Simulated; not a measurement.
# CoF3K, PBE +U: a self-consistent calculation at fixed positions

Program: an electronic-structure code (development build), plane waves with its own PAW datasets. The cell is a known structure type with other elements put in, at an estimated volume. It was generated, and needn't be a real material.

## Input

Lengths are in Å, energies in eV and positions fractional. Keys for the starting density, mixing and convergence are left out.

```yaml
crystal:
  lattice:
    - [4.17122928, 0.0, 0.0]
    - [0.0, 4.17122928, 0.0]
    - [0.0, 0.0, 4.17122928]
  atoms:
    - { symbol: Co, position: [0.0, 0.0, 0.0], spin: 3.0 }
    - { symbol: F, position: [0.5, 0.0, 0.0] }
    - { symbol: F, position: [0.0, 0.5, 0.0] }
    - { symbol: F, position: [0.0, 0.0, 0.5] }
    - { symbol: K, position: [0.5, 0.5, 0.5] }
kpoints:
  mp_grid: { grid: [4, 4, 4], shift: [0.0, 0.0, 0.0] }
magnetization:
  spin_polarized: true
scf:
  occupations: { method: fermi_dirac }
hamiltonian:
  pseudopotentials: { kind: paw }
  xc: pbe
  hubbard:
    projectors: all-electron-ortho-atomic
    sites: [{ species: Co, l: d, u_eff: 2.62 }]
basis:
  ecutwfc: 420
```

## Result

- Free energy: -9091.2635 eV per cell, -1818.2527 eV per atom (its zero depends on the PAW datasets)
- Energy extrapolated to zero smearing: -9091.2635 eV per cell
- Valence electrons: 47
- k-points at the start of the run: 36 (the crystal's symmetry wasn't imposed)
- Spin: collinear
- Total spin moment of the cell: about 3.0 μB

Electrons near each atom are the smooth valence density's integral over a sphere (radii in Å: Co 1.39, F 0.96, K 1.40). The spheres may overlap, only waves up to 11 Å⁻¹ are summed, and the values aren't ionic charges. The spin moments are the program's own, from other spheres that don't overlap.

| Atom | Electrons | Spin moment, μB |
|---|---|---|
| Co 1 | 16.21 | 2.64 |
| F 2 | 6.71 | 0.06 |
| F 3 | 6.71 | 0.06 |
| F 4 | 6.71 | 0.06 |
| K 5 | 7.76 | 0.00 |

Eigenvalues of the Hubbard occupation matrices (spin up; spin down):

- Co 1 3d: 1.00 1.00 1.00 1.00 1.00; 0.04 0.09 0.09 1.00 1.00

Long-wave Fourier components of the smooth valence density, as its integral over the cell times exp(-iG·r), in electrons:

| h k l | d, Å | Re | Im |
|---|---|---|---|
| 0 0 1 | 4.171 | 13.9 | 0.00 |
| 0 1 0 | 4.171 | 13.9 | 0.00 |
| 1 0 0 | 4.171 | 13.9 | 0.00 |
| 0 1 1 | 2.950 | 11.8 | 0.00 |
| 0 1 -1 | 2.950 | 11.8 | 0.00 |
| 1 0 1 | 2.950 | 11.8 | 0.00 |
| 1 0 -1 | 2.950 | 11.8 | 0.00 |
| 1 1 0 | 2.950 | 11.8 | 0.00 |
| 1 -1 0 | 2.950 | 11.8 | 0.00 |
| 1 1 1 | 2.408 | -7.23 | 0.00 |
| 1 1 -1 | 2.408 | -7.27 | 0.00 |
| 1 -1 1 | 2.408 | -7.27 | 0.00 |
| 1 -1 -1 | 2.408 | -7.27 | 0.00 |
| 0 0 2 | 2.086 | 25.6 | 0.00 |

This state isn't known to be the ground state.
